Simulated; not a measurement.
# I12Tl4Pb4, a composed functional: a self-consistent calculation at fixed positions

Program: an electronic-structure code (development build), plane waves with its own PAW datasets. The cell is strained, with displaced atoms. It was generated, and needn't be a real material.

## Input

Lengths are in Å, energies in eV and positions fractional. Keys for the starting density, mixing and convergence are left out.

```yaml
crystal:
  lattice:
    - [9.152175, -0.04507, -0.066895]
    - [2.324307, -7.756233, 0.219782]
    - [4.661835, 0.354253, -12.271585]
  atoms:
    - { symbol: I, position: [0.076746, 0.171322, 0.781268] }
    - { symbol: I, position: [0.652291, 0.119194, 0.72445] }
    - { symbol: I, position: [0.4035, 0.819132, 0.277178] }
    - { symbol: I, position: [0.912706, 0.822892, 0.226194] }
    - { symbol: Tl, position: [0.245644, 0.513839, 0.748547] }
    - { symbol: Tl, position: [0.70681, 0.525666, 0.777655] }
    - { symbol: Tl, position: [0.227781, 0.508497, 0.220001] }
    - { symbol: Tl, position: [0.751742, 0.525373, 0.264727] }
    - { symbol: I, position: [0.403305, 0.678101, 0.940159] }
    - { symbol: I, position: [0.852297, 0.689127, 0.958953] }
    - { symbol: I, position: [0.431021, 0.326673, 0.479051] }
    - { symbol: I, position: [0.977839, 0.24578, 0.436735] }
    - { symbol: I, position: [0.149666, 0.293843, 0.047548] }
    - { symbol: I, position: [0.681263, 0.333492, 0.028289] }
    - { symbol: I, position: [0.063672, 0.764843, 0.537256] }
    - { symbol: I, position: [0.579662, 0.701175, 0.566664] }
    - { symbol: Pb, position: [0.041415, 0.016348, 0.007489] }
    - { symbol: Pb, position: [0.537264, 0.982732, 0.988576] }
    - { symbol: Pb, position: [0.241483, 0.011521, 0.470061] }
    - { symbol: Pb, position: [0.732775, 0.017367, 0.53312] }
kpoints:
  mp_grid: { grid: [3, 3, 2], shift: [0.5, 0.5, 0.5] }
magnetization:
  spin_polarized: false
scf:
  occupations: { method: fermi_dirac }
  lower_state_search: "off"
hamiltonian:
  pseudopotentials: { kind: paw }
  xc: { exchange: { rpw86: 0.4, slater: 0.6 }, correlation: lyp }
basis:
  ecutwfc: 420
```

## Result

- Free energy: -180437.1432 eV per cell, -9021.8572 eV per atom (its zero depends on the PAW datasets)
- Energy extrapolated to zero smearing: -180437.1422 eV per cell
- Valence electrons: 312
- k-points at the start of the run: 9
- Spin: not polarised

Electrons near each atom are the smooth valence density's integral over a sphere (radii in Å: I 1.40, Tl 1.40, Pb 1.40). The spheres may overlap, only waves up to 11 Å⁻¹ are summed, and the values aren't ionic charges.

| Atom | Electrons |
|---|---|
| I 1 | 15.05 |
| I 2 | 15.22 |
| I 3 | 15.12 |
| I 4 | 15.08 |
| Tl 5 | 11.09 |
| Tl 6 | 11.20 |
| Tl 7 | 11.12 |
| Tl 8 | 11.13 |
| I 9 | 15.10 |
| I 10 | 15.05 |
| I 11 | 15.04 |
| I 12 | 15.11 |
| I 13 | 15.09 |
| I 14 | 15.03 |
| I 15 | 15.10 |
| I 16 | 15.04 |
| Pb 17 | 11.87 |
| Pb 18 | 11.77 |
| Pb 19 | 12.05 |
| Pb 20 | 12.07 |

Long-wave Fourier components of the smooth valence density, as the integral over the cell of the density times exp(-iG·r), in electrons:

| h k l | d, Å | Re | Im |
|---|---|---|---|
| 0 0 1 | 12.220 | 4.32 | 5.03 |
| 1 0 1 | 8.322 | -6.75 | -5.11 |
| 1 0 0 | 8.158 | 4.79 | 6.33 |
| 0 1 0 | 7.734 | 1.01 | 7.81 |
| 0 1 -1 | 6.724 | -34.1 | -3.51 |
| 1 1 0 | 6.675 | 8.55 | -14.1 |
| 1 1 1 | 6.571 | -14.5 | -5.97 |
| 0 1 1 | 6.361 | 0.99 | 3.40 |
| 0 0 2 | 6.110 | 44.3 | 3.86 |
| 1 0 2 | 6.059 | 7.35 | -2.45 |
| 1 0 -1 | 5.871 | 18.5 | 18.1 |
| 1 1 -1 | 5.335 | -3.27 | -17.3 |
| 1 1 2 | 5.181 | 39.5 | -1.19 |
| 1 -1 1 | 5.053 | -13.4 | 4.05 |

This state isn't known to be the ground state.
